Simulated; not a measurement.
# Co2P2, PBE +U: a self-consistent calculation at fixed positions

Program: an electronic-structure code (development build), plane waves with its own PAW datasets. The cell is a known structure type with other elements put in, at an estimated volume. It was generated, and needn't be a real material.

## Input

Lengths are in Å, energies in eV and positions fractional. Keys for the starting density, mixing and convergence are left out.

```yaml
crystal:
  lattice:
    - [5.03044638, 2.51522319, 2.51522319]
    - [2.51522319, 5.03044638, 2.51522319]
    - [2.51522319, 2.51522319, 5.03044638]
  atoms:
    - { symbol: Co, position: [0.0, 0.0, 0.0], spin: 4.0 }
    - { symbol: Co, position: [0.5, 0.5, 0.5], spin: 4.0 }
    - { symbol: P, position: [0.25, 0.25, 0.25] }
    - { symbol: P, position: [0.75, 0.75, 0.75] }
kpoints:
  mp_grid: { grid: [6, 6, 6], shift: [0.5, 0.5, 0.5] }
magnetization:
  spin_polarized: true
scf:
  occupations: { method: fermi_dirac, width: 0.0773 }
hamiltonian:
  pseudopotentials: { kind: paw }
  xc: pbe
  hubbard:
    projectors: all-electron-ortho-atomic
    sites: [{ species: Co, l: d, u_eff: 5.43 }]
basis:
  ecutwfc: 420
```

## Result

- Free energy: -11757.8062 eV per cell, -2939.4516 eV per atom (its zero depends on the PAW datasets)
- Energy extrapolated to zero smearing: -11757.7934 eV per cell
- Valence electrons: 44
- k-points at the start of the run: 108 (the crystal's symmetry wasn't imposed)
- Spin: collinear
- Total spin moment of the cell: about 4.2 μB

Electrons near each atom are the smooth valence density's integral over a sphere (radii in Å: Co 1.39, P 1.39). The spheres may overlap, only waves up to 11 Å⁻¹ are summed, and the values aren't ionic charges. The spin moments are the program's own, from other spheres that don't overlap.

| Atom | Electrons | Spin moment, μB |
|---|---|---|
| Co 1 | 16.32 | 2.35 |
| Co 2 | 16.34 | 2.33 |
| P 3 | 4.52 | -0.22 |
| P 4 | 4.52 | -0.22 |

Long-wave Fourier components of the smooth valence density, as its integral over the cell times exp(-iG·r), in electrons:

| h k l | d, Å | Re | Im |
|---|---|---|---|
| 0 0 1 | 3.034 | -0.03 | 0.00 |
| 0 1 0 | 3.034 | -0.05 | 0.00 |
| 1 0 0 | 3.034 | -0.03 | 0.00 |
| 0 1 1 | 2.904 | 21.2 | 0.00 |
| 1 1 0 | 2.904 | 21.2 | 0.00 |
| 2 2 2 | 2.904 | 21.3 | 0.00 |
| 1 0 1 | 2.904 | 21.3 | 0.00 |
| 1 2 1 | 2.515 | 24.6 | 0.00 |
| 1 1 2 | 2.515 | 24.7 | 0.00 |
| 2 1 1 | 2.515 | 24.7 | 0.00 |
| 1 2 2 | 2.308 | 0.07 | 0.00 |
| 2 2 1 | 2.308 | 0.07 | 0.00 |
| 2 3 2 | 1.936 | 0.09 | 0.00 |
| 3 3 3 | 1.936 | 0.07 | 0.00 |

This state isn't known to be the ground state.
